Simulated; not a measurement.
# W4Zn4, r2SCAN: a self-consistent calculation at fixed positions

Program: an electronic-structure code (development build), plane waves with its own PAW datasets. The cell is a slab in vacuum. It was generated, and needn't be a real material.

## Input

Lengths are in Å, energies in eV and positions fractional. Keys for the starting density, mixing and convergence are left out.

```yaml
crystal:
  lattice:
    - [3.269567, 0.0, 0.0]
    - [-0.000487, -4.618364, 0.0]
    - [0.0, 0.0, 21.98103676]
  atoms:
    - { symbol: W, position: [0.253807, 0.754099, 0.38669696], spin: 1.0 }
    - { symbol: W, position: [0.750999, 0.253492, 0.46426393], spin: -1.0 }
    - { symbol: W, position: [0.260222, 0.757531, 0.53680388], spin: 1.0 }
    - { symbol: W, position: [0.751453, 0.257394, 0.61239438], spin: -1.0 }
    - { symbol: Zn, position: [0.246746, 0.256524, 0.38865461] }
    - { symbol: Zn, position: [0.752008, 0.748762, 0.46490211] }
    - { symbol: Zn, position: [0.256654, 0.247879, 0.53827702] }
    - { symbol: Zn, position: [0.747432, 0.744168, 0.61330305] }
kpoints:
  mp_grid: { grid: [6, 4, 1], shift: [0.5, 0.0, 0.0] }
magnetization:
  spin_polarized: true
scf:
  occupations: { method: fermi_dirac, width: 0.0215 }
hamiltonian:
  pseudopotentials: { kind: paw }
  xc: r2scan
efield:
  axis: 3
  dipole_correction: true
basis:
  ecutwfc: 500
```

## Result

- Free energy: -54872.3585 eV per cell, -6859.0448 eV per atom (its zero depends on the PAW datasets)
- Energy extrapolated to zero smearing: -54872.3545 eV per cell
- Valence electrons: 104
- k-points at the start of the run: 12
- Spin: collinear
- Total spin moment of the cell: about -0.3 μB

Electrons near each atom are the smooth valence density's integral over a sphere (radii in Å: W 1.40, Zn 1.40). The spheres may overlap, only waves up to 11 Å⁻¹ are summed, and the values aren't ionic charges. The spin moments are the program's own, from other spheres that don't overlap.

| Atom | Electrons | Spin moment, μB |
|---|---|---|
| W 1 | 12.48 | 0.16 |
| W 2 | 12.87 | 0.04 |
| W 3 | 12.91 | -0.02 |
| W 4 | 12.57 | -0.30 |
| Zn 5 | 12.26 | 0.01 |
| Zn 6 | 13.06 | 0.00 |
| Zn 7 | 13.12 | 0.00 |
| Zn 8 | 12.25 | -0.02 |

Long-wave Fourier components of the smooth valence density, as its integral over the cell times exp(-iG·r), in electrons:

| h k l | d, Å | Re | Im |
|---|---|---|---|
| 0 0 1 | 21.981 | -89.2 | 0.37 |
| 0 0 2 | 10.991 | 52.4 | -0.60 |
| 0 0 3 | 7.327 | -11.9 | 0.61 |
| 0 0 4 | 5.495 | -15.1 | -0.46 |
| 0 1 0 | 4.618 | -0.70 | -0.01 |
| 0 1 1 | 4.520 | 0.57 | -0.16 |
| 0 1 -1 | 4.520 | 0.34 | 0.35 |
| 0 0 5 | 4.396 | 20.8 | 0.26 |
| 0 1 2 | 4.258 | 0.05 | 0.04 |
| 0 1 -2 | 4.258 | 0.20 | -0.52 |
| 0 1 3 | 3.907 | -0.61 | 0.20 |
| 0 1 -3 | 3.907 | -0.83 | 0.19 |
| 0 0 6 | 3.663 | -9.76 | -0.12 |
| 0 1 4 | 3.536 | 0.24 | -0.28 |

This state isn't known to be the ground state.
